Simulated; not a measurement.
# O3NdCr, RPBE: a self-consistent calculation at fixed positions

Program: an electronic-structure code (development build), plane waves with its own PAW datasets. The cell is strained, with displaced atoms. It was generated, and needn't be a real material.

## Input

Lengths are in Å, energies in eV and positions fractional. Keys for the starting density, mixing and convergence are left out.

```yaml
crystal:
  lattice:
    - [3.86222, 0.010094, -0.017562]
    - [0.010094, 3.842678, -0.042077]
    - [-0.017562, -0.042077, 3.904792]
  atoms:
    - { symbol: O, position: [0.476108, 0.470819, 0.001639] }
    - { symbol: O, position: [0.993187, 0.487913, 0.52326] }
    - { symbol: O, position: [0.494568, 0.992346, 0.544383] }
    - { symbol: Nd, position: [0.02404, 0.96885, 0.980614] }
    - { symbol: Cr, position: [0.485563, 0.518736, 0.532154] }
kpoints:
  mp_grid: { grid: [5, 5, 5], shift: [0.5, 0.0, 0.0] }
magnetization:
  spin_polarized: false
scf:
  occupations: { method: fermi_dirac }
  lower_state_search: "off"
hamiltonian:
  pseudopotentials: { kind: paw }
  xc: rpbe
basis:
  ecutwfc: 420
```

## Result

- Free energy: -12433.6943 eV per cell, -2486.7389 eV per atom (its zero depends on the PAW datasets)
- Energy extrapolated to zero smearing: -12433.3779 eV per cell
- Valence electrons: 46
- k-points at the start of the run: 63
- Spin: not polarised

Electrons near each atom are the smooth valence density's integral over a sphere (radii in Å: O 0.95, Nd 1.40, Cr 1.40). The spheres may overlap, only waves up to 11 Å⁻¹ are summed, and the values aren't ionic charges.

| Atom | Electrons |
|---|---|
| O 1 | 5.72 |
| O 2 | 5.72 |
| O 3 | 5.74 |
| Nd 4 | 11.47 |
| Cr 5 | 14.73 |

Long-wave Fourier components of the smooth valence density, as the integral over the cell of the density times exp(-iG·r), in electrons:

| h k l | d, Å | Re | Im |
|---|---|---|---|
| 0 0 1 | 3.904 | -6.82 | 5.34 |
| 1 0 0 | 3.862 | -7.23 | -3.00 |
| 0 1 0 | 3.842 | -7.26 | 1.86 |
| 0 1 -1 | 2.768 | 10.6 | -0.09 |
| 1 0 -1 | 2.758 | 9.75 | 0.76 |
| 1 0 1 | 2.733 | 10.2 | -2.33 |
| 1 1 0 | 2.731 | 10.1 | 0.55 |
| 1 -1 0 | 2.717 | 9.70 | -0.10 |
| 0 1 1 | 2.709 | 9.62 | -0.99 |
| 1 1 -1 | 2.261 | 6.91 | 1.75 |
| 1 -1 1 | 2.240 | 6.93 | -2.78 |
| 1 -1 -1 | 2.221 | 7.18 | -3.58 |
| 1 1 1 | 2.215 | 6.98 | 2.70 |
| 0 0 2 | 1.952 | 16.9 | -4.24 |

This state isn't known to be the ground state. Spin polarisation was switched off, and a magnetic state may lie much lower.
